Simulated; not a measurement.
# Sm2O2, LDA: a self-consistent calculation at fixed positions

Program: an electronic-structure code (development build), plane waves with its own PAW datasets. The cell is a known structure type with other elements put in, at an estimated volume. It was generated, and needn't be a real material.

## Input

Lengths are in Å, energies in eV and positions fractional. Keys for the starting density, mixing and convergence are left out.

```yaml
crystal:
  lattice:
    - [0.0, 2.502553, 2.502553]
    - [2.502553, 0.0, 2.502553]
    - [5.005106, 5.005106, 0.0]
  atoms:
    - { symbol: Sm, position: [0.0, 0.0, 0.0], spin: 5.0 }
    - { symbol: Sm, position: [0.0, 0.0, 0.5], spin: 5.0 }
    - { symbol: O, position: [0.5, 0.5, 0.25] }
    - { symbol: O, position: [0.5, 0.5, 0.75] }
kpoints:
  mp_grid: { grid: [6, 6, 3], shift: [0.0, 0.0, 0.0] }
magnetization:
  spin_polarized: true
scf:
  occupations: { method: gaussian, width: 0.0966 }
hamiltonian:
  pseudopotentials: { kind: paw }
  xc: lda
basis:
  ecutwfc: 420
```

## Result

- Free energy: -17214.2372 eV per cell, -4303.5593 eV per atom (its zero depends on the PAW datasets)
- Energy extrapolated to zero smearing: -17214.1836 eV per cell
- Valence electrons: 44
- k-points at the start of the run: 56 (the crystal's symmetry wasn't imposed)
- Spin: collinear
- Total spin moment of the cell: about 11.6 μB

Electrons near each atom are the smooth valence density's integral over a sphere (radii in Å: Sm 1.40, O 0.95). The spheres may overlap, only waves up to 11 Å⁻¹ are summed, and the values aren't ionic charges. The spin moments are the program's own, from other spheres that don't overlap.

| Atom | Electrons | Spin moment, μB |
|---|---|---|
| Sm 1 | 13.90 | 5.45 |
| Sm 2 | 13.90 | 5.45 |
| O 3 | 5.62 | -0.07 |
| O 4 | 5.62 | -0.07 |

Long-wave Fourier components of the smooth valence density, as its integral over the cell times exp(-iG·r), in electrons:

| h k l | d, Å | Re | Im |
|---|---|---|---|
| 1 0 0 | 2.890 | 8.17 | 0.00 |
| 1 1 2 | 2.890 | 8.17 | 0.00 |
| 0 0 2 | 2.890 | 8.17 | 0.00 |
| 0 1 0 | 2.890 | 8.17 | 0.00 |
| 0 1 2 | 2.503 | 22.3 | 0.00 |
| 1 0 2 | 2.503 | 22.3 | 0.00 |
| 1 1 0 | 2.503 | 22.3 | 0.00 |
| 0 1 -2 | 1.770 | 13.0 | 0.00 |
| 1 0 -2 | 1.770 | 13.0 | 0.00 |
| 1 1 4 | 1.770 | 13.0 | 0.00 |
| 1 -1 0 | 1.770 | 13.0 | 0.00 |
| 2 1 2 | 1.770 | 13.0 | 0.00 |
| 1 2 2 | 1.770 | 13.0 | 0.00 |
| 2 2 2 | 1.509 | 1.89 | 0.00 |

This state isn't known to be the ground state. An open f shell has many self-consistent states, and a run often ends in a higher one.
